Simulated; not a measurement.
# AsCd2N2, PBE: a self-consistent calculation at fixed positions

Program: an electronic-structure code (development build), plane waves with its own PAW datasets. The cell is a known structure type with other elements put in, at an estimated volume. It was generated, and needn't be a real material.

## Input

Lengths are in Å, energies in eV and positions fractional. Keys for the starting density, mixing and convergence are left out.

```yaml
crystal:
  lattice:
    - [0.0, 3.580927, 0.0]
    - [3.580927, 0.0, 0.0]
    - [1.790463, 1.790463, -6.324605]
  atoms:
    - { symbol: As, position: [0.0, 0.0, 0.0] }
    - { symbol: Cd, position: [0.336, 0.336, 0.328] }
    - { symbol: Cd, position: [0.664, 0.664, 0.672] }
    - { symbol: "N", position: [0.1455, 0.1455, 0.709] }
    - { symbol: "N", position: [0.8545, 0.8545, 0.291] }
kpoints:
  mp_grid: { grid: [5, 5, 3], shift: [0.5, 0.5, 0.0] }
magnetization:
  spin_polarized: false
scf:
  occupations: { method: fermi_dirac }
  lower_state_search: "off"
hamiltonian:
  pseudopotentials: { kind: paw }
  xc: pbe
basis:
  ecutwfc: 420
```

## Result

- Free energy: -22128.7257 eV per cell, -4425.7451 eV per atom (its zero depends on the PAW datasets)
- Energy extrapolated to zero smearing: -22128.6908 eV per cell
- Valence electrons: 65
- k-points at the start of the run: 24
- Spin: not polarised

Electrons near each atom are the smooth valence density's integral over a sphere (radii in Å: As 1.40, Cd 1.40, N 1.02). The spheres may overlap, only waves up to 11 Å⁻¹ are summed, and the values aren't ionic charges.

| Atom | Electrons |
|---|---|
| As 1 | 14.53 |
| Cd 2 | 18.59 |
| Cd 3 | 18.59 |
| N 4 | 4.74 |
| N 5 | 4.74 |

Long-wave Fourier components of the smooth valence density, as its integral over the cell times exp(-iG·r), in electrons:

| h k l | d, Å | Re | Im |
|---|---|---|---|
| 0 0 1 | 6.325 | -5.88 | 0.00 |
| 0 1 0 | 3.446 | 0.37 | 0.00 |
| 0 1 1 | 3.446 | 0.36 | 0.00 |
| 1 0 0 | 3.446 | 0.37 | 0.00 |
| 1 0 1 | 3.446 | 0.36 | 0.00 |
| 0 0 2 | 3.162 | -11.3 | 0.00 |
| 0 1 2 | 2.729 | 28.7 | 0.00 |
| 0 1 -1 | 2.729 | 28.7 | 0.00 |
| 1 0 2 | 2.729 | 28.7 | 0.00 |
| 1 0 -1 | 2.729 | 28.7 | 0.00 |
| 1 -1 0 | 2.532 | 38.2 | 0.00 |
| 1 1 1 | 2.532 | 38.2 | 0.00 |
| 1 1 0 | 2.351 | -3.48 | 0.00 |
| 1 1 2 | 2.351 | -3.48 | 0.00 |

This state isn't known to be the ground state.
